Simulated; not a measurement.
# F4S4Ag4Hg4, r2SCAN: a self-consistent calculation at fixed positions

Program: an electronic-structure code (development build), plane waves with its own PAW datasets. The cell is a known structure type with other elements put in, at an estimated volume. It was generated, and needn't be a real material.

## Input

Lengths are in Å, energies in eV and positions fractional. Keys for the starting density, mixing and convergence are left out.

```yaml
crystal:
  lattice:
    - [6.3688, 0.0, 0.0]
    - [0.0, 6.960336, 0.0]
    - [0.0, 0.0, 7.629651]
  atoms:
    - { symbol: F, position: [0.99488, 0.38662, 0.64986] }
    - { symbol: F, position: [0.50512, 0.61338, 0.14986] }
    - { symbol: F, position: [0.49488, 0.11338, 0.35014] }
    - { symbol: F, position: [0.00512, 0.88662, 0.85014] }
    - { symbol: S, position: [0.9988, 0.3587, 0.1524] }
    - { symbol: S, position: [0.5012, 0.6413, 0.6524] }
    - { symbol: S, position: [0.4988, 0.1413, 0.8476] }
    - { symbol: S, position: [0.0012, 0.8587, 0.3476] }
    - { symbol: Ag, position: [0.9068, 0.173, 0.4015] }
    - { symbol: Ag, position: [0.5932, 0.827, 0.9015] }
    - { symbol: Ag, position: [0.4068, 0.327, 0.5985] }
    - { symbol: Ag, position: [0.0932, 0.673, 0.0985] }
    - { symbol: Hg, position: [0.25048, 0.23446, 0.0111] }
    - { symbol: Hg, position: [0.24952, 0.76554, 0.5111] }
    - { symbol: Hg, position: [0.75048, 0.26554, 0.9889] }
    - { symbol: Hg, position: [0.74952, 0.73446, 0.4889] }
kpoints:
  mp_grid: { grid: [3, 3, 3], shift: [0.0, 0.0, 0.5] }
magnetization:
  spin_polarized: false
scf:
  occupations: { method: fermi_dirac }
  lower_state_search: "off"
hamiltonian:
  pseudopotentials: { kind: paw }
  xc: r2scan
basis:
  ecutwfc: 500
```

## Result

- Free energy: -92582.9955 eV per cell, -5786.4372 eV per atom (its zero depends on the PAW datasets)
- Energy extrapolated to zero smearing: -92582.9955 eV per cell
- Valence electrons: 208
- k-points at the start of the run: 8
- Spin: not polarised

Electrons near each atom are the smooth valence density's integral over a sphere (radii in Å: F 0.96, S 1.32, Ag 1.40, Hg 1.40). The spheres may overlap, only waves up to 11 Å⁻¹ are summed, and the values aren't ionic charges.

| Atom | Electrons |
|---|---|
| F 1 | 6.63 |
| F 2 | 6.63 |
| F 3 | 6.63 |
| F 4 | 6.63 |
| S 5 | 6.14 |
| S 6 | 6.14 |
| S 7 | 6.14 |
| S 8 | 6.14 |
| Ag 9 | 18.09 |
| Ag 10 | 18.09 |
| Ag 11 | 18.09 |
| Ag 12 | 18.09 |
| Hg 13 | 19.06 |
| Hg 14 | 19.06 |
| Hg 15 | 19.06 |
| Hg 16 | 19.06 |

Long-wave Fourier components of the smooth valence density, as its integral over the cell times exp(-iG·r), in electrons:

| h k l | d, Å | Re | Im |
|---|---|---|---|
| 0 1 1 | 5.142 | 0.00 | -17.2 |
| 0 1 -1 | 5.142 | 0.00 | -17.2 |
| 1 0 1 | 4.889 | 0.00 | -24.1 |
| 1 0 -1 | 4.889 | 0.00 | 24.1 |
| 1 1 0 | 4.699 | 0.00 | 9.27 |
| 1 -1 0 | 4.699 | 0.00 | 9.27 |
| 1 1 1 | 4.001 | -13.2 | -12.4 |
| 1 1 -1 | 4.001 | -13.2 | 12.4 |
| 1 -1 1 | 4.001 | -13.2 | 12.4 |
| 1 -1 -1 | 4.001 | -13.2 | -12.4 |
| 0 0 2 | 3.815 | 64.3 | 0.00 |
| 0 2 0 | 3.480 | -85.0 | 0.00 |
| 0 1 2 | 3.345 | 0.00 | 47.6 |
| 0 1 -2 | 3.345 | 0.00 | -47.6 |

This state isn't known to be the ground state.
